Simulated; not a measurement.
# O2TmRb, PBE: a self-consistent calculation at fixed positions

Program: an electronic-structure code (development build), plane waves with its own PAW datasets. The cell matches entry 1528051 of the Crystallography Open Database, at 1.039 times its volume per atom.

## Input

Lengths are in Å, energies in eV and positions fractional. Keys for the starting density, mixing and convergence are left out.

```yaml
crystal:
  lattice:
    - [1.74206, 3.017329, 0.0]
    - [-1.74206, 3.017329, 0.0]
    - [0.0, -2.011553, 6.54961]
  atoms:
    - { symbol: O, position: [0.223, 0.223, 0.669] }
    - { symbol: O, position: [0.777, 0.777, 0.331] }
    - { symbol: Tm, position: [0.5, 0.5, 0.5] }
    - { symbol: Rb, position: [0.0, 0.0, 0.0] }
kpoints:
  mp_grid: { grid: [6, 6, 3], shift: [0.5, 0.5, 0.5] }
magnetization:
  spin_polarized: false
scf:
  occupations: { method: fermi_dirac }
  lower_state_search: "off"
hamiltonian:
  pseudopotentials: { kind: paw }
  xc: pbe
basis:
  ecutwfc: 420
```

## Result

- Free energy: -17318.0114 eV per cell, -4329.5028 eV per atom (its zero depends on the PAW datasets)
- Energy extrapolated to zero smearing: -17317.8033 eV per cell
- Valence electrons: 44
- k-points at the start of the run: 33
- Spin: not polarised

Electrons near each atom are the smooth valence density's integral over a sphere (radii in Å: O 0.95, Tm 1.40, Rb 1.40). The spheres may overlap, only waves up to 11 Å⁻¹ are summed, and the values aren't ionic charges.

| Atom | Electrons |
|---|---|
| O 1 | 5.64 |
| O 2 | 5.64 |
| Tm 3 | 20.96 |
| Rb 4 | 7.49 |

Long-wave Fourier components of the smooth valence density, as its integral over the cell times exp(-iG·r), in electrons:

| h k l | d, Å | Re | Im |
|---|---|---|---|
| 0 0 1 | 6.550 | -19.1 | 0.00 |
| 0 0 2 | 3.275 | 16.0 | 0.00 |
| 1 0 0 | 2.982 | -9.94 | 0.00 |
| 0 1 0 | 2.982 | -9.94 | 0.00 |
| 1 1 -1 | 2.982 | -9.94 | 0.00 |
| 1 0 -1 | 2.884 | 10.9 | 0.00 |
| 0 1 -1 | 2.884 | 10.9 | 0.00 |
| 1 1 0 | 2.884 | 10.9 | 0.00 |
| 1 0 1 | 2.571 | 23.9 | 0.00 |
| 0 1 1 | 2.571 | 23.9 | 0.00 |
| 1 1 -2 | 2.571 | 23.9 | 0.00 |
| 0 1 -2 | 2.393 | -5.04 | 0.00 |
| 1 0 -2 | 2.393 | -5.04 | 0.00 |
| 1 1 1 | 2.393 | -5.04 | 0.00 |

This state isn't known to be the ground state.
